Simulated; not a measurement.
# K2S8Ce2Si2, PBE: a self-consistent calculation at fixed positions

Program: an electronic-structure code (development build), plane waves with its own PAW datasets. The cell is a slab in vacuum. It was generated, and needn't be a real material.

## Input

Lengths are in Å, energies in eV and positions fractional. Keys for the starting density, mixing and convergence are left out.

```yaml
crystal:
  lattice:
    - [6.477295, 0.0, 0.0]
    - [-0.040581, 6.527212, 0.0]
    - [0.0, 0.0, 24.26041126]
  atoms:
    - { symbol: K, position: [0.328511, 0.224343, 0.64963496] }
    - { symbol: K, position: [0.249829, 0.748158, 0.35036504] }
    - { symbol: S, position: [0.870599, 0.016245, 0.43152897] }
    - { symbol: S, position: [0.724477, 0.478936, 0.57852677] }
    - { symbol: S, position: [0.711176, 0.001476, 0.58432894] }
    - { symbol: S, position: [0.883913, 0.511277, 0.42623419] }
    - { symbol: Ce, position: [0.609293, 0.247252, 0.48468828] }
    - { symbol: Ce, position: [0.993694, 0.746542, 0.52195386] }
    - { symbol: Si, position: [0.085217, 0.235876, 0.44117112] }
    - { symbol: Si, position: [0.507846, 0.740247, 0.5715674] }
    - { symbol: S, position: [0.365282, 0.252817, 0.39015479] }
    - { symbol: S, position: [0.276198, 0.737091, 0.61279149] }
    - { symbol: S, position: [0.189891, 0.240655, 0.51875943] }
    - { symbol: S, position: [0.420168, 0.756168, 0.47408678] }
kpoints:
  mp_grid: { grid: [3, 3, 1], shift: [0.5, 0.0, 0.0] }
magnetization:
  spin_polarized: false
scf:
  occupations: { method: fermi_dirac, width: 0.0471 }
  lower_state_search: "off"
hamiltonian:
  pseudopotentials: { kind: paw }
  xc: pbe
efield:
  axis: 3
  dipole_correction: true
basis:
  ecutwfc: 420
```

## Result

- Free energy: -24730.9067 eV per cell, -1766.4933 eV per atom (its zero depends on the PAW datasets)
- Energy extrapolated to zero smearing: -24730.7802 eV per cell
- Valence electrons: 98
- k-points at the start of the run: 5
- Spin: not polarised

Electrons near each atom are the smooth valence density's integral over a sphere (radii in Å: K 1.40, S 1.32, Ce 1.40, Si 1.40). The spheres may overlap, only waves up to 11 Å⁻¹ are summed, and the values aren't ionic charges.

| Atom | Electrons |
|---|---|
| K 1 | 7.79 |
| K 2 | 7.79 |
| S 3 | 5.62 |
| S 4 | 5.43 |
| S 5 | 5.43 |
| S 6 | 5.40 |
| Ce 7 | 9.36 |
| Ce 8 | 9.29 |
| Si 9 | 4.32 |
| Si 10 | 4.33 |
| S 11 | 5.37 |
| S 12 | 5.73 |
| S 13 | 5.55 |
| S 14 | 5.25 |

Long-wave Fourier components of the smooth valence density, as its integral over the cell times exp(-iG·r), in electrons:

| h k l | d, Å | Re | Im |
|---|---|---|---|
| 0 0 1 | 24.260 | -83.1 | 1.25 |
| 0 0 2 | 12.130 | 48.0 | -1.64 |
| 0 0 3 | 8.087 | -13.3 | 0.84 |
| 0 1 0 | 6.527 | 1.14 | -0.83 |
| 1 0 0 | 6.477 | -3.51 | -8.08 |
| 0 1 1 | 6.303 | 1.65 | 1.96 |
| 0 1 -1 | 6.303 | -3.21 | -0.02 |
| 1 0 1 | 6.258 | -0.31 | -2.50 |
| 1 0 -1 | 6.258 | 3.10 | 6.78 |
| 0 0 4 | 6.065 | -4.41 | 0.76 |
| 0 1 2 | 5.748 | 0.94 | -2.29 |
| 0 1 -2 | 5.748 | -0.83 | -0.26 |
| 1 0 2 | 5.714 | 5.53 | 16.3 |
| 1 0 -2 | 5.714 | 0.75 | 3.84 |

This state isn't known to be the ground state.
